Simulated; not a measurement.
# Au12Cd4, a composed functional: a self-consistent calculation at fixed positions

Program: an electronic-structure code (development build), plane waves with its own PAW datasets. The cell is a known structure type with other elements put in, at an estimated volume, with no exact symmetry. It was generated, and needn't be a real material.

## Input

Lengths are in Å, energies in eV and positions fractional. Keys for the starting density, mixing and convergence are left out.

```yaml
crystal:
  lattice:
    - [0.00322706, 5.93449816, 0.0058107]
    - [8.87174599, -2.96243877, 0.00062257]
    - [-0.00237015, -0.00581964, -5.94615034]
  atoms:
    - { symbol: Au, position: [0.509643, 0.502604, 0.756505] }
    - { symbol: Au, position: [0.992071, 0.49811, 0.240519] }
    - { symbol: Au, position: [0.490083, 0.494436, 0.249891] }
    - { symbol: Au, position: [0.991877, 0.488598, 0.768161] }
    - { symbol: Cd, position: [0.348895, 0.719825, 0.007492] }
    - { symbol: Cd, position: [0.156018, 0.279523, 0.503375] }
    - { symbol: Cd, position: [0.626954, 0.268357, 0.98472] }
    - { symbol: Cd, position: [0.867975, 0.725874, 0.497135] }
    - { symbol: Au, position: [0.166024, 0.333378, 0.995766] }
    - { symbol: Au, position: [0.316811, 0.668662, 0.515835] }
    - { symbol: Au, position: [0.841134, 0.668455, 0.9963] }
    - { symbol: Au, position: [0.66015, 0.324262, 0.497304] }
    - { symbol: Au, position: [0.185748, 0.998203, 0.690398] }
    - { symbol: Au, position: [0.288766, 0.999886, 0.191243] }
    - { symbol: Au, position: [0.819463, 0.004723, 0.308601] }
    - { symbol: Au, position: [0.693609, 0.002765, 0.81964] }
kpoints:
  mp_grid: { grid: [3, 2, 3], shift: [0.0, 0.5, 0.0] }
magnetization:
  spin_polarized: false
scf:
  occupations: { method: fermi_dirac, width: 0.0596 }
  lower_state_search: "off"
hamiltonian:
  pseudopotentials: { kind: paw }
  xc: { exchange: r2scan, correlation: pbe }
basis:
  ecutwfc: 500
```

## Result

- Free energy: -191008.6676 eV per cell, -11938.0417 eV per atom (its zero depends on the PAW datasets)
- Energy extrapolated to zero smearing: -191008.6340 eV per cell
- Valence electrons: 308
- k-points at the start of the run: 9
- Spin: not polarised

Electrons near each atom are the smooth valence density's integral over a sphere (radii in Å: Au 1.40, Cd 1.40). The spheres may overlap, only waves up to 11 Å⁻¹ are summed, and the values aren't ionic charges.

| Atom | Electrons |
|---|---|
| Au 1 | 18.21 |
| Au 2 | 18.22 |
| Au 3 | 18.16 |
| Au 4 | 18.29 |
| Cd 5 | 18.73 |
| Cd 6 | 18.74 |
| Cd 7 | 18.75 |
| Cd 8 | 18.71 |
| Au 9 | 18.19 |
| Au 10 | 18.01 |
| Au 11 | 18.13 |
| Au 12 | 18.04 |
| Au 13 | 17.67 |
| Au 14 | 17.67 |
| Au 15 | 17.66 |
| Au 16 | 17.66 |

Long-wave Fourier components of the smooth valence density, as its integral over the cell times exp(-iG·r), in electrons:

| h k l | d, Å | Re | Im |
|---|---|---|---|
| 0 1 0 | 8.873 | -46.4 | -2.83 |
| 0 0 1 | 5.946 | 4.52 | 2.55 |
| 1 0 0 | 5.630 | 4.58 | -3.99 |
| 1 -1 0 | 5.626 | 0.79 | -4.74 |
| 0 1 -1 | 4.941 | -4.00 | 1.54 |
| 0 1 1 | 4.938 | -1.44 | -1.32 |
| 0 2 0 | 4.437 | 26.2 | 0.17 |
| 1 1 0 | 4.192 | 3.27 | 6.18 |
| 1 -2 0 | 4.187 | 1.52 | 1.22 |
| 1 0 -1 | 4.093 | -14.5 | 3.98 |
| 1 -1 -1 | 4.090 | -21.2 | 4.27 |
| 1 0 1 | 4.084 | -18.9 | -1.00 |
| 1 -1 1 | 4.083 | -22.0 | -0.59 |
| 0 2 -1 | 3.557 | 5.07 | 0.14 |

This state isn't known to be the ground state.
